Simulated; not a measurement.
# Cs2Sm2Mn2Se6, a composed functional +U: a self-consistent calculation at fixed positions

Program: an electronic-structure code (development build), plane waves with its own PAW datasets. The cell matches entry 4327363 of the Crystallography Open Database, at 1.005 times its volume per atom.

## Input

Lengths are in Å, energies in eV and positions fractional. Keys for the starting density, mixing and convergence are left out.

```yaml
crystal:
  lattice:
    - [2.13429498, 7.87001868, 0.0]
    - [2.13429498, -7.87001868, 0.0]
    - [0.0, 0.0, -11.24108096]
  atoms:
    - { symbol: Cs, position: [0.73992, 0.26008, 0.75] }
    - { symbol: Cs, position: [0.26008, 0.73992, 0.25] }
    - { symbol: Sm, position: [0.0, 0.0, 0.0], spin: 5.0 }
    - { symbol: Sm, position: [0.0, 0.0, 0.5], spin: 5.0 }
    - { symbol: Mn, position: [0.46059, 0.53941, 0.75], spin: 4.5 }
    - { symbol: Mn, position: [0.53941, 0.46059, 0.25], spin: 4.5 }
    - { symbol: Se, position: [0.37968, 0.62032, 0.94265] }
    - { symbol: Se, position: [0.62032, 0.37968, 0.44265] }
    - { symbol: Se, position: [0.62032, 0.37968, 0.05735] }
    - { symbol: Se, position: [0.37968, 0.62032, 0.55735] }
    - { symbol: Se, position: [0.05425, 0.94575, 0.75] }
    - { symbol: Se, position: [0.94575, 0.05425, 0.25] }
kpoints:
  mp_grid: { grid: [5, 5, 2], shift: [0.5, 0.5, 0.5] }
magnetization:
  spin_polarized: true
scf:
  occupations: { method: fermi_dirac }
  lower_state_search: "off"
hamiltonian:
  pseudopotentials: { kind: paw }
  xc:
    exchange: { pbe: { weight: 1.0, kappa: 0.579, mu: 0.2591 } }
    correlation: { lda: 1.0 }
  hubbard:
    projectors: all-electron-ortho-atomic
    sites: [{ species: Mn, l: d, u_eff: 6.42 }]
basis:
  ecutwfc: 420
```

## Result

- Free energy: -69234.6807 eV per cell, -5769.5567 eV per atom (its zero depends on the PAW datasets)
- Energy extrapolated to zero smearing: -69234.5094 eV per cell
- Valence electrons: 176
- k-points at the start of the run: 9
- Spin: collinear
- Total spin moment of the cell: about 20.0 μB

Electrons near each atom are the smooth valence density's integral over a sphere (radii in Å: Cs 1.40, Sm 1.40, Mn 1.40, Se 1.40). The spheres may overlap, only waves up to 11 Å⁻¹ are summed, and the values aren't ionic charges. The spin moments are the program's own, from other spheres that don't overlap.

| Atom | Electrons | Spin moment, μB |
|---|---|---|
| Cs 1 | 6.71 | 0.00 |
| Cs 2 | 6.71 | 0.00 |
| Sm 3 | 13.69 | 5.35 |
| Sm 4 | 13.69 | 5.35 |
| Mn 5 | 14.04 | 4.41 |
| Mn 6 | 14.04 | 4.41 |
| Se 7 | 15.15 | -0.09 |
| Se 8 | 15.15 | -0.09 |
| Se 9 | 15.15 | -0.09 |
| Se 10 | 15.15 | -0.09 |
| Se 11 | 15.22 | -0.04 |
| Se 12 | 15.22 | -0.04 |

Long-wave Fourier components of the smooth valence density, as its integral over the cell times exp(-iG·r), in electrons:

| h k l | d, Å | Re | Im |
|---|---|---|---|
| 1 -1 0 | 7.870 | 65.2 | 0.00 |
| 1 -1 1 | 6.447 | -13.3 | 0.00 |
| 1 -1 -1 | 6.447 | 13.3 | 0.00 |
| 0 0 2 | 5.620 | 1.53 | 0.00 |
| 1 -1 2 | 4.574 | -6.18 | 0.00 |
| 1 -1 -2 | 4.574 | -6.18 | 0.00 |
| 0 1 0 | 4.120 | -14.9 | 0.00 |
| 1 0 0 | 4.120 | -14.9 | 0.00 |
| 2 -2 0 | 3.935 | -2.02 | 0.00 |
| 0 1 1 | 3.868 | -17.4 | 0.00 |
| 0 1 -1 | 3.868 | 17.4 | 0.00 |
| 1 0 1 | 3.868 | 17.4 | 0.00 |
| 1 0 -1 | 3.868 | -17.4 | 0.00 |
| 2 -2 1 | 3.714 | 0.86 | 0.00 |

This state isn't known to be the ground state. An open f shell has many self-consistent states, and a run often ends in a higher one.
